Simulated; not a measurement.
# NaLi5Cu4, a composed functional: a self-consistent calculation at fixed positions

Program: an electronic-structure code (development build), plane waves with its own PAW datasets. The cell is a known structure type with other elements put in, at an estimated volume. It was generated, and needn't be a real material.

## Input

Lengths are in Å, energies in eV and positions fractional. Keys for the starting density, mixing and convergence are left out.

```yaml
crystal:
  lattice:
    - [4.16111746, 0.0, 0.0]
    - [-2.08055873, 3.60363312, 0.0]
    - [-2.08055873, 1.20121071, 9.34116046]
  atoms:
    - { symbol: Na, position: [0.499, 0.501, 0.497] }
    - { symbol: Li, position: [0.591, 0.409, 0.773] }
    - { symbol: Li, position: [0.939, 0.061, 0.817] }
    - { symbol: Cu, position: [0.7673, 0.2327, 0.3019] }
    - { symbol: Cu, position: [0.6785, 0.3215, 0.0355] }
    - { symbol: Li, position: [0.855, 0.145, 0.565] }
    - { symbol: Cu, position: [0.2213, 0.7787, 0.6639] }
    - { symbol: Li, position: [0.06, 0.94, 0.18] }
    - { symbol: Cu, position: [0.3137, 0.6863, 0.9411] }
    - { symbol: Li, position: [0.138, 0.862, 0.414] }
kpoints:
  mp_grid: { grid: [5, 5, 2], shift: [0.0, 0.0, 0.0] }
magnetization:
  spin_polarized: false
scf:
  occupations: { method: fermi_dirac }
  lower_state_search: "off"
hamiltonian:
  pseudopotentials: { kind: paw }
  xc: { exchange: { slater: 0.62, rpw86: 0.38 }, correlation: lyp }
basis:
  ecutwfc: 420
```

## Result

- Free energy: -28771.9652 eV per cell, -2877.1965 eV per atom (its zero depends on the PAW datasets)
- Energy extrapolated to zero smearing: -28771.9129 eV per cell
- Valence electrons: 100
- k-points at the start of the run: 18
- Spin: not polarised

Electrons near each atom are the smooth valence density's integral over a sphere (radii in Å: Na 1.40, Li 1.40, Cu 1.40). The spheres may overlap, only waves up to 11 Å⁻¹ are summed, and the values aren't ionic charges.

| Atom | Electrons |
|---|---|
| Na 1 | 8.65 |
| Li 2 | 3.04 |
| Li 3 | 2.89 |
| Cu 4 | 18.51 |
| Cu 5 | 18.54 |
| Li 6 | 3.15 |
| Cu 7 | 18.63 |
| Li 8 | 2.71 |
| Cu 9 | 18.51 |
| Li 10 | 3.09 |

Long-wave Fourier components of the smooth valence density, as its integral over the cell times exp(-iG·r), in electrons:

| h k l | d, Å | Re | Im |
|---|---|---|---|
| 0 0 1 | 9.341 | 8.91 | 3.26 |
| 0 0 2 | 4.671 | 11.5 | 0.66 |
| 0 1 0 | 3.574 | -10.8 | -1.00 |
| 1 -1 -1 | 3.574 | -10.8 | -1.00 |
| 1 0 0 | 3.574 | -10.8 | 1.00 |
| 0 1 1 | 3.490 | -40.1 | -4.85 |
| 1 -1 0 | 3.490 | -40.1 | -4.85 |
| 1 0 -1 | 3.490 | -40.1 | 4.85 |
| 0 1 -1 | 3.205 | 23.2 | -1.65 |
| 1 -1 -2 | 3.205 | 23.2 | -1.66 |
| 1 0 1 | 3.205 | 23.2 | 1.65 |
| 0 0 3 | 3.114 | 33.5 | 10.9 |
| 0 1 2 | 3.031 | -12.6 | 0.58 |
| 1 0 -2 | 3.031 | -12.6 | -0.58 |

This state isn't known to be the ground state.
